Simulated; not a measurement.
# Ga2N2Ca2, PBE: a self-consistent calculation at fixed positions

Program: an electronic-structure code (development build), plane waves with its own PAW datasets. The cell is a crystal's, with a point defect. It was generated, and needn't be a real material.

## Input

Lengths are in Å, energies in eV and positions fractional. Keys for the starting density, mixing and convergence are left out.

```yaml
crystal:
  lattice:
    - [3.440952, -0.012565, -0.026157]
    - [-0.012565, 3.480345, -0.008937]
    - [-0.055377, -0.018921, 7.386866]
  atoms:
    - { symbol: Ga, position: [0.027722, 0.486999, 0.081849] }
    - { symbol: "N", position: [0.481991, 0.017461, 0.915684] }
    - { symbol: Ca, position: [0.982031, 0.547514, 0.653733] }
    - { symbol: Ca, position: [0.494302, 0.015654, 0.375992] }
    - { symbol: Ga, position: [0.962232, 0.508026, 0.338291] }
    - { symbol: "N", position: [0.509533, 0.932865, 0.651572] }
kpoints:
  mp_grid: { grid: [5, 5, 3], shift: [0.5, 0.5, 0.5] }
magnetization:
  spin_polarized: false
scf:
  occupations: { method: fermi_dirac }
  lower_state_search: "off"
hamiltonian:
  pseudopotentials: { kind: paw }
  xc: pbe
basis:
  ecutwfc: 420
```

## Result

- Free energy: -11959.4221 eV per cell, -1993.2370 eV per atom (its zero depends on the PAW datasets)
- Energy extrapolated to zero smearing: -11959.3796 eV per cell
- Valence electrons: 56
- k-points at the start of the run: 38
- Spin: not polarised

Electrons near each atom are the smooth valence density's integral over a sphere (radii in Å: Ga 1.40, N 1.02, Ca 1.40). The spheres may overlap, only waves up to 11 Å⁻¹ are summed, and the values aren't ionic charges.

| Atom | Electrons |
|---|---|
| Ga 1 | 12.27 |
| N 2 | 4.33 |
| Ca 3 | 9.01 |
| Ca 4 | 9.33 |
| Ga 5 | 13.19 |
| N 6 | 4.74 |

Long-wave Fourier components of the smooth valence density, as its integral over the cell times exp(-iG·r), in electrons:

| h k l | d, Å | Re | Im |
|---|---|---|---|
| 0 0 1 | 7.386 | -5.97 | -8.89 |
| 0 0 2 | 3.693 | -0.94 | 0.51 |
| 0 1 0 | 3.480 | -12.1 | 2.12 |
| 1 0 0 | 3.441 | 11.6 | 0.94 |
| 0 1 -1 | 3.155 | -0.19 | -10.8 |
| 0 1 1 | 3.142 | -5.80 | 5.46 |
| 1 0 -1 | 3.137 | 2.69 | 4.66 |
| 1 0 1 | 3.101 | 3.50 | -11.1 |
| 0 1 -2 | 2.539 | -0.50 | -10.3 |
| 1 0 -2 | 2.537 | 0.09 | 6.82 |
| 0 1 2 | 2.526 | 4.09 | 7.16 |
| 1 0 2 | 2.499 | -3.48 | -10.6 |
| 0 0 3 | 2.462 | 18.8 | -7.27 |
| 1 -1 0 | 2.456 | -29.3 | -2.00 |

This state isn't known to be the ground state.
